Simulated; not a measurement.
# Te2Ag3Pb, r2SCAN: a self-consistent calculation at fixed positions

Program: an electronic-structure code (development build), plane waves with its own PAW datasets. The cell is a known structure type with other elements put in, at an estimated volume. It was generated, and needn't be a real material.

## Input

Lengths are in Å, energies in eV and positions fractional. Keys for the starting density, mixing and convergence are left out.

```yaml
crystal:
  lattice:
    - [4.661884, 0.0, 0.0]
    - [2.330942, -7.828925, 0.0]
    - [0.0, 0.0, -4.824037]
  atoms:
    - { symbol: Te, position: [0.127, 0.746, 0.5] }
    - { symbol: Te, position: [0.873, 0.254, 0.5] }
    - { symbol: Ag, position: [0.5, 0.0, 0.5] }
    - { symbol: Pb, position: [0.0, 0.0, 0.0] }
    - { symbol: Ag, position: [0.315, 0.37, 0.0] }
    - { symbol: Ag, position: [0.685, 0.63, 0.0] }
kpoints:
  mp_grid: { grid: [4, 3, 4], shift: [0.5, 0.0, 0.0] }
magnetization:
  spin_polarized: false
scf:
  occupations: { method: fermi_dirac, width: 0.0632 }
  lower_state_search: "off"
hamiltonian:
  pseudopotentials: { kind: paw }
  xc: r2scan
basis:
  ecutwfc: 500
```

## Result

- Free energy: -48720.8567 eV per cell, -8120.1428 eV per atom (its zero depends on the PAW datasets)
- Energy extrapolated to zero smearing: -48720.8463 eV per cell
- Valence electrons: 103
- k-points at the start of the run: 18
- Spin: not polarised

Electrons near each atom are the smooth valence density's integral over a sphere (radii in Å: Te 1.40, Ag 1.40, Pb 1.40). The spheres may overlap, only waves up to 11 Å⁻¹ are summed, and the values aren't ionic charges.

| Atom | Electrons |
|---|---|
| Te 1 | 14.04 |
| Te 2 | 14.04 |
| Ag 3 | 17.90 |
| Pb 4 | 11.94 |
| Ag 5 | 17.77 |
| Ag 6 | 17.77 |

Long-wave Fourier components of the smooth valence density, as its integral over the cell times exp(-iG·r), in electrons:

| h k l | d, Å | Re | Im |
|---|---|---|---|
| 0 1 0 | 7.829 | 5.18 | 0.00 |
| 0 0 1 | 4.824 | 1.02 | 0.00 |
| 1 0 0 | 4.468 | -0.62 | 0.00 |
| 1 1 0 | 4.468 | -0.62 | 0.00 |
| 0 1 1 | 4.107 | -25.4 | 0.00 |
| 0 1 -1 | 4.107 | -25.4 | 0.00 |
| 0 2 0 | 3.914 | -0.51 | 0.00 |
| 1 2 0 | 3.477 | 5.31 | 0.00 |
| 1 -1 0 | 3.477 | 5.31 | 0.00 |
| 1 0 1 | 3.278 | -3.21 | 0.00 |
| 1 0 -1 | 3.278 | -3.21 | 0.00 |
| 1 1 1 | 3.278 | -3.21 | 0.00 |
| 1 1 -1 | 3.278 | -3.21 | 0.00 |
| 0 2 1 | 3.040 | 12.1 | 0.00 |

This state isn't known to be the ground state.
